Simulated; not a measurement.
# F6Rb2Th, PBE: a self-consistent calculation at fixed positions

Program: an electronic-structure code (development build), plane waves with its own PAW datasets. The cell matches entry 2310863 of the Crystallography Open Database, at 1.003 times its volume per atom.

## Input

Lengths are in Å, energies in eV and positions fractional. Keys for the starting density, mixing and convergence are left out.

```yaml
crystal:
  lattice:
    - [3.428421, 5.938196, 0.0]
    - [-3.428421, 5.938196, 0.0]
    - [0.0, 0.0, 3.833826]
  atoms:
    - { symbol: F, position: [0.22, 0.78, 0.5] }
    - { symbol: F, position: [0.78, 0.0, 0.5] }
    - { symbol: F, position: [0.0, 0.22, 0.5] }
    - { symbol: Rb, position: [0.3333, 0.3334, 0.5] }
    - { symbol: Rb, position: [0.6667, 0.6666, 0.5] }
    - { symbol: F, position: [0.64, 0.36, 0.0] }
    - { symbol: F, position: [0.36, 0.0, 0.0] }
    - { symbol: F, position: [0.0, 0.64, 0.0] }
    - { symbol: Th, position: [0.0, 0.0, 0.0] }
kpoints:
  mp_grid: { grid: [3, 3, 5], shift: [0.0, 0.0, 0.5] }
magnetization:
  spin_polarized: false
scf:
  occupations: { method: fermi_dirac, width: 0.0136 }
  lower_state_search: "off"
hamiltonian:
  pseudopotentials: { kind: paw }
  xc: pbe
basis:
  ecutwfc: 420
```

## Result

- Free energy: -24633.7572 eV per cell, -2737.0841 eV per atom (its zero depends on the PAW datasets)
- Energy extrapolated to zero smearing: -24633.7572 eV per cell
- Valence electrons: 72
- k-points at the start of the run: 12
- Spin: not polarised

Electrons near each atom are the smooth valence density's integral over a sphere (radii in Å: F 0.96, Rb 1.40, Th 1.40). The spheres may overlap, only waves up to 11 Å⁻¹ are summed, and the values aren't ionic charges.

| Atom | Electrons |
|---|---|
| F 1 | 6.73 |
| F 2 | 6.73 |
| F 3 | 6.73 |
| Rb 4 | 7.49 |
| Rb 5 | 7.49 |
| F 6 | 6.68 |
| F 7 | 6.68 |
| F 8 | 6.68 |
| Th 9 | 8.37 |

Long-wave Fourier components of the smooth valence density, as its integral over the cell times exp(-iG·r), in electrons:

| h k l | d, Å | Re | Im |
|---|---|---|---|
| 0 1 0 | 5.938 | 8.60 | 0.00 |
| 1 0 0 | 5.938 | 8.60 | 0.00 |
| 1 1 0 | 5.938 | 8.60 | 0.00 |
| 0 0 1 | 3.834 | -5.24 | 0.00 |
| 1 2 0 | 3.428 | 2.74 | -5.66 |
| 1 -1 0 | 3.428 | 2.74 | -5.66 |
| 2 1 0 | 3.428 | 2.74 | 5.66 |
| 0 1 1 | 3.221 | -0.52 | 0.00 |
| 0 1 -1 | 3.221 | -0.52 | 0.00 |
| 1 0 1 | 3.221 | -0.52 | 0.00 |
| 1 0 -1 | 3.221 | -0.52 | 0.00 |
| 1 1 1 | 3.221 | -0.52 | 0.00 |
| 1 1 -1 | 3.221 | -0.52 | 0.00 |
| 0 2 0 | 2.969 | -1.62 | 0.00 |

This state isn't known to be the ground state.
